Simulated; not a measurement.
# N2LiCr, PBE +U: a self-consistent calculation at fixed positions

Program: an electronic-structure code (development build), plane waves with its own PAW datasets. The cell is a known structure type with other elements put in, then strained and with its atoms displaced. It was generated, and needn't be a real material.

## Input

Lengths are in Å, energies in eV and positions fractional. Keys for the starting density, mixing and convergence are left out.

```yaml
crystal:
  lattice:
    - [2.943183, -0.005848, 0.007246]
    - [-1.476656, 2.555481, -0.000629]
    - [0.015392, -1.695968, 4.941567]
  atoms:
    - { symbol: "N", position: [0.236558, 0.40102, 0.725135] }
    - { symbol: "N", position: [0.791676, 0.512767, 0.295667] }
    - { symbol: Li, position: [0.016527, 0.010496, 0.967774] }
    - { symbol: Cr, position: [0.547191, 0.009389, 0.470255], spin: 3.0 }
kpoints:
  mp_grid: { grid: [7, 7, 4], shift: [0.0, 0.0, 0.0] }
magnetization:
  spin_polarized: true
scf:
  occupations: { method: tetrahedron }
hamiltonian:
  pseudopotentials: { kind: paw }
  xc: pbe
  hubbard:
    sites: [{ species: Cr, l: d, u_eff: 6.45 }]
    projectors: all-electron-ortho-atomic
basis:
  ecutwfc: 420
```

## Result

- Free energy: -4345.7301 eV per cell, -1086.4325 eV per atom (its zero depends on the PAW datasets)
- Valence electrons: 27
- k-points at the start of the run: 99
- Spin: collinear
- Total spin moment of the cell: about 1.0 μB

Electrons near each atom are the smooth valence density's integral over a sphere (radii in Å: N 1.02, Li 1.40, Cr 1.40). The spheres may overlap, only waves up to 11 Å⁻¹ are summed, and the values aren't ionic charges. The spin moments are the program's own, from other spheres that don't overlap.

| Atom | Electrons | Spin moment, μB |
|---|---|---|
| N 1 | 4.77 | -0.75 |
| N 2 | 4.96 | -0.64 |
| Li 3 | 3.41 | -0.02 |
| Cr 4 | 14.50 | 2.15 |

Eigenvalues of the Hubbard occupation matrices (spin up; spin down):

- Cr 4 3d: 0.55 0.55 0.86 0.87 0.92; 0.08 0.10 0.10 0.28 0.28

Long-wave Fourier components of the smooth valence density, as its integral over the cell times exp(-iG·r), in electrons:

| h k l | d, Å | Re | Im |
|---|---|---|---|
| 0 0 1 | 4.944 | -11.1 | -1.54 |
| 1 -1 0 | 2.516 | -5.31 | 1.50 |
| 0 1 -1 | 2.515 | -7.06 | 1.33 |
| 1 0 0 | 2.511 | -5.15 | 2.15 |
| 0 0 2 | 2.472 | 4.02 | 4.39 |
| 1 -1 1 | 2.417 | 4.59 | 2.20 |
| 0 1 0 | 2.415 | 4.59 | -1.99 |
| 1 0 -1 | 2.404 | 3.12 | -4.11 |
| 1 0 1 | 2.104 | 12.5 | -1.29 |
| 1 -1 -1 | 2.100 | 11.8 | -4.38 |
| 0 1 -2 | 2.100 | 11.8 | -1.82 |
| 1 -1 2 | 1.938 | -4.06 | -0.79 |
| 0 1 1 | 1.937 | -2.81 | -0.13 |
| 1 0 -2 | 1.927 | -2.67 | 3.25 |

This state isn't known to be the ground state.
